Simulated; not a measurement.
# PrHg, r2SCAN: a self-consistent calculation at fixed positions

Program: an electronic-structure code (development build), plane waves with its own PAW datasets. The cell matches entry 1523854 of the Crystallography Open Database, at 1.006 times its volume per atom.

## Input

Lengths are in Å, energies in eV and positions fractional. Keys for the starting density, mixing and convergence are left out.

```yaml
crystal:
  lattice:
    - [3.807207, 0.0, 0.0]
    - [0.0, 3.807207, 0.0]
    - [0.0, 0.0, 3.807207]
  atoms:
    - { symbol: Pr, position: [0.5, 0.5, 0.5] }
    - { symbol: Hg, position: [0.0, 0.0, 0.0] }
kpoints:
  mp_grid: { grid: [5, 5, 5], shift: [0.5, 0.5, 0.5] }
magnetization:
  spin_polarized: false
scf:
  occupations: { method: fermi_dirac }
hamiltonian:
  pseudopotentials: { kind: paw }
  xc: r2scan
basis:
  ecutwfc: 500
```

## Result

- Free energy: -20776.1168 eV per cell, -10388.0584 eV per atom (its zero depends on the PAW datasets)
- Energy extrapolated to zero smearing: -20775.9221 eV per cell
- Valence electrons: 33
- k-points at the start of the run: 63 (the crystal's symmetry wasn't imposed)
- Spin: not polarised

Electrons near each atom are the smooth valence density's integral over a sphere (radii in Å: Pr 1.40, Hg 1.40). The spheres may overlap, only waves up to 11 Å⁻¹ are summed, and the values aren't ionic charges.

| Atom | Electrons |
|---|---|
| Pr 1 | 10.38 |
| Hg 2 | 18.71 |

Long-wave Fourier components of the smooth valence density, as its integral over the cell times exp(-iG·r), in electrons:

| h k l | d, Å | Re | Im |
|---|---|---|---|
| 0 0 1 | 3.807 | 7.45 | 0.00 |
| 0 1 0 | 3.807 | 7.45 | 0.00 |
| 1 0 0 | 3.807 | 7.45 | 0.00 |
| 0 1 1 | 2.692 | 16.0 | 0.00 |
| 0 1 -1 | 2.692 | 16.0 | 0.00 |
| 1 0 1 | 2.692 | 16.0 | 0.00 |
| 1 0 -1 | 2.692 | 16.0 | 0.00 |
| 1 1 0 | 2.692 | 16.0 | 0.00 |
| 1 -1 0 | 2.692 | 16.0 | 0.00 |
| 1 1 1 | 2.198 | 5.55 | 0.00 |
| 1 1 -1 | 2.198 | 5.53 | 0.00 |
| 1 -1 1 | 2.198 | 5.55 | 0.00 |
| 1 -1 -1 | 2.198 | 5.53 | 0.00 |
| 0 0 2 | 1.904 | 9.16 | 0.00 |

This state isn't known to be the ground state.
